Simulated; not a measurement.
# ScK2Si2, r2SCANh: a self-consistent calculation at fixed positions

Program: an electronic-structure code (development build), plane waves with its own PAW datasets. The cell is a known structure type with other elements put in, at an estimated volume. It was generated, and needn't be a real material.

## Input

Lengths are in Å, energies in eV and positions fractional. Keys for the starting density, mixing and convergence are left out.

```yaml
crystal:
  lattice:
    - [0.0, 4.518647, 0.0]
    - [4.518647, 0.0, 0.0]
    - [2.259323, 2.259323, -5.769778]
  atoms:
    - { symbol: Sc, position: [0.0, 0.0, 0.0] }
    - { symbol: K, position: [0.75, 0.25, 0.5] }
    - { symbol: K, position: [0.25, 0.75, 0.5] }
    - { symbol: Si, position: [0.375, 0.375, 0.25] }
    - { symbol: Si, position: [0.625, 0.625, 0.75] }
kpoints:
  mp_grid: { grid: [3, 3, 2], shift: [0, 0, 0] }
magnetization:
  spin_polarized: false
scf:
  occupations: { method: fermi_dirac }
hamiltonian:
  pseudopotentials: { kind: paw }
  xc: r2scanh
basis:
  ecutwfc: 500
```

## Result

The hybrid ran on the mesh above. Its free energy and density were then corrected to a 4×4×3 mesh, by adding the change that an r2SCAN run showed between the two meshes.

- Free energy: -6496.0213 eV per cell, -1299.2043 eV per atom (its zero depends on the PAW datasets)
- Valence electrons: 37
- k-points at the start of the run: 8
- Spin: not polarised

Electrons near each atom are the smooth valence density's integral over a sphere (radii in Å: Sc 1.40, K 1.40, Si 1.40). The spheres may overlap, only waves up to 11 Å⁻¹ are summed, and the values aren't ionic charges.

| Atom | Electrons |
|---|---|
| Sc 1 | 9.12 |
| K 2 | 8.20 |
| K 3 | 8.20 |
| Si 4 | 3.14 |
| Si 5 | 3.14 |

Long-wave Fourier components of the smooth valence density, as its integral over the cell times exp(-iG·r), in electrons:

| h k l | d, Å | Re | Im |
|---|---|---|---|
| 0 0 1 | 5.770 | -5.73 | 0.00 |
| 0 1 0 | 4.208 | 4.70 | 0.00 |
| 0 1 1 | 4.208 | 4.69 | 0.00 |
| 1 0 0 | 4.208 | 4.70 | 0.00 |
| 1 0 1 | 4.208 | 4.69 | 0.00 |
| 1 1 1 | 3.195 | -1.74 | 0.00 |
| 1 -1 0 | 3.195 | -1.72 | 0.00 |
| 0 1 2 | 2.929 | 7.63 | 0.00 |
| 0 1 -1 | 2.929 | 7.64 | 0.00 |
| 1 0 2 | 2.929 | 7.63 | 0.00 |
| 1 0 -1 | 2.929 | 7.64 | 0.00 |
| 0 0 2 | 2.885 | 13.8 | 0.00 |
| 1 1 0 | 2.795 | 15.1 | 0.00 |
| 1 1 2 | 2.795 | 15.1 | 0.00 |

This state isn't known to be the ground state.
